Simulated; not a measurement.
# Cd2H8, a composed functional: a self-consistent calculation at fixed positions

Program: an electronic-structure code (development build), plane waves with its own PAW datasets. The cell is a known structure type with other elements put in, at an estimated volume. It was generated, and needn't be a real material.

## Input

Lengths are in Å, energies in eV and positions fractional. Keys for the starting density, mixing and convergence are left out.

```yaml
crystal:
  lattice:
    - [0.0, 4.440123, 0.0]
    - [4.332446, -2.220062, 0.0]
    - [-0.149575, 2.220062, -7.457396]
  atoms:
    - { symbol: Cd, position: [0.9258, 0.75, 0.75] }
    - { symbol: Cd, position: [0.0742, 0.25, 0.25] }
    - { symbol: H, position: [0.9698, 0.4509, 0.8035] }
    - { symbol: H, position: [0.3224, 0.0491, 0.6965] }
    - { symbol: H, position: [0.0302, 0.5491, 0.1965] }
    - { symbol: H, position: [0.6776, 0.9509, 0.3035] }
    - { symbol: H, position: [0.7493, 0.6467, 0.5765] }
    - { symbol: H, position: [0.6791, 0.8533, 0.9235] }
    - { symbol: H, position: [0.2507, 0.3533, 0.4235] }
    - { symbol: H, position: [0.3209, 0.1467, 0.0765] }
kpoints:
  mp_grid: { grid: [3, 3, 1], shift: [0, 0, 0] }
magnetization:
  spin_polarized: false
scf:
  occupations: { method: gaussian, width: 0.2879 }
hamiltonian:
  pseudopotentials: { kind: paw }
  xc:
    exchange: pbe
    correlation: pbe
    exx: { coeff: 0.202, omega: 0.196 }
basis:
  ecutwfc: 420
```

## Result

The hybrid ran on the mesh above. Its free energy and density were then corrected to a 5×4×3 mesh, by adding the change that a PBE run showed between the two meshes.

- Free energy: -16628.5370 eV per cell, -1662.8537 eV per atom (its zero depends on the PAW datasets)
- Valence electrons: 48
- k-points at the start of the run: 5
- Spin: not polarised

Electrons near each atom are the smooth valence density's integral over a sphere (radii in Å: Cd 1.40, H 0.66). The spheres may overlap, only waves up to 11 Å⁻¹ are summed, and the values aren't ionic charges.

| Atom | Electrons |
|---|---|
| Cd 1 | 19.15 |
| Cd 2 | 19.15 |
| H 3 | 0.58 |
| H 4 | 0.58 |
| H 5 | 0.58 |
| H 6 | 0.58 |
| H 7 | 0.59 |
| H 8 | 0.59 |
| H 9 | 0.59 |
| H 10 | 0.59 |

Long-wave Fourier components of the smooth valence density, as its integral over the cell times exp(-iG·r), in electrons:

| h k l | d, Å | Re | Im |
|---|---|---|---|
| 1 0 0 | 3.828 | 27.5 | 0.00 |
| 1 -1 1 | 3.828 | 27.5 | 0.00 |
| 1 0 1 | 3.811 | -13.9 | 0.00 |
| 1 -1 0 | 3.811 | 13.9 | 0.00 |
| 0 1 -1 | 3.779 | 31.4 | 0.00 |
| 0 0 2 | 3.729 | -30.9 | 0.00 |
| 0 1 1 | 3.713 | -29.8 | 0.00 |
| 1 0 -1 | 3.107 | 12.7 | 0.00 |
| 1 -1 2 | 3.107 | -12.7 | 0.00 |
| 1 0 2 | 3.080 | -26.0 | 0.00 |
| 1 -1 -1 | 3.080 | -26.0 | 0.00 |
| 1 1 0 | 2.396 | -13.5 | 0.00 |
| 1 -2 1 | 2.396 | 13.5 | 0.00 |
| 1 0 -2 | 2.391 | -20.0 | 0.00 |

This state isn't known to be the ground state.
